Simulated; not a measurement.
# N2Fe4, a composed functional: a self-consistent calculation at fixed positions

Program: an electronic-structure code (development build), plane waves with its own PAW datasets. The cell is a known structure type with other elements put in, at an estimated volume. It was generated, and needn't be a real material.

## Input

Lengths are in Å, energies in eV and positions fractional. Keys for the starting density, mixing and convergence are left out.

```yaml
crystal:
  lattice:
    - [2.653998, 0.0, 0.0]
    - [0.0, 4.596294, 0.0]
    - [0.0, 0.0, 4.24082]
  atoms:
    - { symbol: "N", position: [0.0, 0.0, 0.0] }
    - { symbol: "N", position: [0.5, 0.5, 0.5] }
    - { symbol: Fe, position: [0.0, 0.351, 0.242], spin: 4.0 }
    - { symbol: Fe, position: [0.5, 0.149, 0.742], spin: 4.0 }
    - { symbol: Fe, position: [0.0, 0.649, 0.758], spin: 4.0 }
    - { symbol: Fe, position: [0.5, 0.851, 0.258], spin: 4.0 }
kpoints:
  mp_grid: { grid: [7, 4, 4], shift: [0, 0, 0] }
magnetization:
  spin_polarized: true
scf:
  occupations: { method: fermi_dirac, width: 0.0362 }
hamiltonian:
  pseudopotentials: { kind: paw }
  xc:
    exchange: pbe
    correlation: pbe
    exx: { coeff: 0.372, omega: 0.147 }
basis:
  ecutwfc: 420
```

## Result

- Free energy: -18680.4261 eV per cell, -3113.4044 eV per atom (its zero depends on the PAW datasets)
- Energy extrapolated to zero smearing: -18680.4250 eV per cell
- Valence electrons: 74
- k-points at the start of the run: 36
- Spin: collinear
- Total spin moment of the cell: about 13.9 μB

Electrons near each atom are the smooth valence density's integral over a sphere (radii in Å: N 1.02, Fe 1.40). The spheres may overlap, only waves up to 11 Å⁻¹ are summed, and the values aren't ionic charges. The spin moments are the program's own, from other spheres that don't overlap.

| Atom | Electrons | Spin moment, μB |
|---|---|---|
| N 1 | 5.54 | 0.31 |
| N 2 | 5.54 | 0.31 |
| Fe 3 | 16.91 | 3.21 |
| Fe 4 | 16.91 | 3.21 |
| Fe 5 | 16.91 | 3.21 |
| Fe 6 | 16.91 | 3.21 |

Long-wave Fourier components of the smooth valence density, as the integral over the cell of the density times exp(-iG·r), in electrons:

| h k l | d, Å | Re | Im |
|---|---|---|---|
| 0 1 1 | 3.117 | 5.62 | 0.00 |
| 0 1 -1 | 3.117 | 5.62 | 0.00 |
| 1 1 0 | 2.298 | -17.2 | 0.00 |
| 1 -1 0 | 2.298 | -17.2 | 0.00 |
| 0 2 0 | 2.298 | -5.94 | 0.00 |
| 1 0 1 | 2.250 | 7.01 | 0.00 |
| 1 0 -1 | 2.250 | 7.01 | 0.00 |
| 0 0 2 | 2.120 | -30.5 | 0.00 |
| 1 1 1 | 2.021 | -27.2 | 0.00 |
| 1 1 -1 | 2.021 | 27.2 | 0.00 |
| 1 -1 1 | 2.021 | 27.2 | 0.00 |
| 1 -1 -1 | 2.021 | -27.2 | 0.00 |
| 0 2 1 | 2.021 | 32.2 | 0.00 |
| 0 2 -1 | 2.021 | -32.2 | 0.00 |

This state isn't known to be the ground state. A hybrid can settle in a wrong state on a partly filled d or f shell, so these values are doubtful.
